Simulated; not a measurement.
# Tl2Co6Y6, a composed functional: a self-consistent calculation at fixed positions

Program: an electronic-structure code (development build), plane waves with its own PAW datasets. The cell is a known structure type with other elements put in, then strained and with its atoms displaced. It was generated, and needn't be a real material.

## Input

Lengths are in Å, energies in eV and positions fractional. Keys for the starting density, mixing and convergence are left out.

```yaml
crystal:
  lattice:
    - [4.350318, -0.060691, 0.139623]
    - [2.250023, -5.194706, 0.229992]
    - [-0.443265, 0.412255, -13.509934]
  atoms:
    - { symbol: Tl, position: [0.995125, 0.99513, 0.991357] }
    - { symbol: Tl, position: [0.004464, 0.948637, 0.503952] }
    - { symbol: Co, position: [0.673945, 0.659698, 0.746227] }
    - { symbol: Co, position: [0.333005, 0.395495, 0.25121] }
    - { symbol: "Y", position: [0.97596, 0.005089, 0.741188] }
    - { symbol: "Y", position: [0.033727, 0.050452, 0.255883] }
    - { symbol: Co, position: [0.621069, 0.881092, 0.904186] }
    - { symbol: Co, position: [0.500302, 0.186904, 0.405137] }
    - { symbol: Co, position: [0.46379, 0.140198, 0.094339] }
    - { symbol: Co, position: [0.525412, 0.86901, 0.60175] }
    - { symbol: "Y", position: [0.261304, 0.448531, 0.894694] }
    - { symbol: "Y", position: [0.742045, 0.536051, 0.377337] }
    - { symbol: "Y", position: [0.607304, 0.555742, 0.107677] }
    - { symbol: "Y", position: [0.186952, 0.411819, 0.602427] }
kpoints:
  mp_grid: { grid: [5, 4, 2], shift: [0.5, 0.0, 0.5] }
magnetization:
  spin_polarized: false
scf:
  occupations: { method: fermi_dirac }
  lower_state_search: "off"
hamiltonian:
  pseudopotentials: { kind: paw }
  xc: { exchange: r2scan, correlation: pbe }
basis:
  ecutwfc: 500
```

## Result

- Free energy: -76850.6706 eV per cell, -5489.3336 eV per atom (its zero depends on the PAW datasets)
- Energy extrapolated to zero smearing: -76850.4178 eV per cell
- Valence electrons: 194
- k-points at the start of the run: 20
- Spin: not polarised

Electrons near each atom are the smooth valence density's integral over a sphere (radii in Å: Tl 1.40, Co 1.39, Y 1.40). The spheres may overlap, only waves up to 11 Å⁻¹ are summed, and the values aren't ionic charges.

| Atom | Electrons |
|---|---|
| Tl 1 | 11.68 |
| Tl 2 | 11.59 |
| Co 3 | 16.66 |
| Co 4 | 16.75 |
| Y 5 | 8.83 |
| Y 6 | 8.88 |
| Co 7 | 16.87 |
| Co 8 | 16.71 |
| Co 9 | 16.64 |
| Co 10 | 16.79 |
| Y 11 | 8.81 |
| Y 12 | 8.95 |
| Y 13 | 8.88 |
| Y 14 | 8.82 |

Long-wave Fourier components of the smooth valence density, as its integral over the cell times exp(-iG·r), in electrons:

| h k l | d, Å | Re | Im |
|---|---|---|---|
| 0 0 1 | 13.470 | -0.59 | 0.55 |
| 0 0 2 | 6.735 | 1.54 | -0.23 |
| 0 1 0 | 5.156 | 22.5 | -2.28 |
| 0 1 -1 | 4.915 | 47.6 | -9.64 |
| 0 1 1 | 4.721 | -40.6 | 10.8 |
| 0 0 3 | 4.490 | 6.51 | 3.36 |
| 0 1 -2 | 4.218 | 27.2 | 2.29 |
| 1 1 0 | 4.039 | -26.2 | 13.7 |
| 0 1 2 | 3.980 | 33.5 | -4.84 |
| 1 0 0 | 3.966 | -38.5 | 6.89 |
| 1 1 -1 | 3.960 | -25.6 | 19.0 |
| 1 0 -1 | 3.841 | 17.1 | -5.52 |
| 1 1 1 | 3.784 | 23.6 | -10.6 |
| 1 0 1 | 3.769 | -24.2 | 9.52 |

This state isn't known to be the ground state.
